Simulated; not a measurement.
# O4F4Sb4, r2SCAN: a self-consistent calculation at fixed positions

Program: an electronic-structure code (development build), plane waves with its own PAW datasets. The cell is strained, with displaced atoms. It was generated, and needn't be a real material.

## Input

Lengths are in Å, energies in eV and positions fractional. Keys for the starting density, mixing and convergence are left out.

```yaml
crystal:
  lattice:
    - [9.042389, 0.036135, 0.018293]
    - [0.016693, 4.147805, -0.007785]
    - [0.011304, -0.010414, 5.502421]
  atoms:
    - { symbol: O, position: [0.09568, 0.747431, 0.091319] }
    - { symbol: O, position: [0.447378, 0.265059, 0.625907] }
    - { symbol: O, position: [0.536445, 0.766589, 0.366972] }
    - { symbol: O, position: [0.964109, 0.263082, 0.93722] }
    - { symbol: F, position: [0.253583, 0.259552, 0.096692] }
    - { symbol: F, position: [0.245081, 0.760826, 0.580436] }
    - { symbol: F, position: [0.768848, 0.236059, 0.470739] }
    - { symbol: F, position: [0.732739, 0.723765, 0.979419] }
    - { symbol: Sb, position: [0.073375, 0.273119, 0.23736] }
    - { symbol: Sb, position: [0.442059, 0.723204, 0.730628] }
    - { symbol: Sb, position: [0.574208, 0.304286, 0.279617] }
    - { symbol: Sb, position: [0.911684, 0.788993, 0.78677] }
kpoints:
  mp_grid: { grid: [2, 4, 3], shift: [0.5, 0.0, 0.5] }
magnetization:
  spin_polarized: false
scf:
  occupations: { method: fermi_dirac }
  lower_state_search: "off"
hamiltonian:
  pseudopotentials: { kind: paw }
  xc: r2scan
basis:
  ecutwfc: 500
```

## Result

- Free energy: -31508.3638 eV per cell, -2625.6970 eV per atom (its zero depends on the PAW datasets)
- Energy extrapolated to zero smearing: -31508.3638 eV per cell
- Valence electrons: 112
- k-points at the start of the run: 12
- Spin: not polarised

Electrons near each atom are the smooth valence density's integral over a sphere (radii in Å: O 0.95, F 0.96, Sb 1.40). The spheres may overlap, only waves up to 11 Å⁻¹ are summed, and the values aren't ionic charges.

| Atom | Electrons |
|---|---|
| O 1 | 5.62 |
| O 2 | 5.72 |
| O 3 | 5.73 |
| O 4 | 5.75 |
| F 5 | 6.83 |
| F 6 | 6.73 |
| F 7 | 6.71 |
| F 8 | 6.75 |
| Sb 9 | 13.60 |
| Sb 10 | 13.16 |
| Sb 11 | 13.01 |
| Sb 12 | 12.90 |

Long-wave Fourier components of the smooth valence density, as the integral over the cell of the density times exp(-iG·r), in electrons:

| h k l | d, Å | Re | Im |
|---|---|---|---|
| 1 0 0 | 9.042 | -1.65 | -0.37 |
| 0 0 1 | 5.502 | 1.90 | -2.21 |
| 1 0 1 | 4.709 | 18.0 | -1.69 |
| 1 0 -1 | 4.692 | 22.0 | 1.42 |
| 2 0 0 | 4.521 | 17.8 | -2.26 |
| 0 1 0 | 4.148 | -5.18 | 0.17 |
| 1 1 0 | 3.781 | 4.55 | -2.69 |
| 1 -1 0 | 3.759 | 5.49 | 4.16 |
| 2 0 1 | 3.500 | -37.0 | -1.74 |
| 2 0 -1 | 3.486 | 36.2 | -3.52 |
| 0 1 -1 | 3.318 | 31.2 | -1.20 |
| 0 1 1 | 3.306 | -33.8 | 7.62 |
| 1 1 -1 | 3.119 | -14.4 | -4.72 |
| 1 1 1 | 3.114 | -22.3 | 3.08 |

This state isn't known to be the ground state.
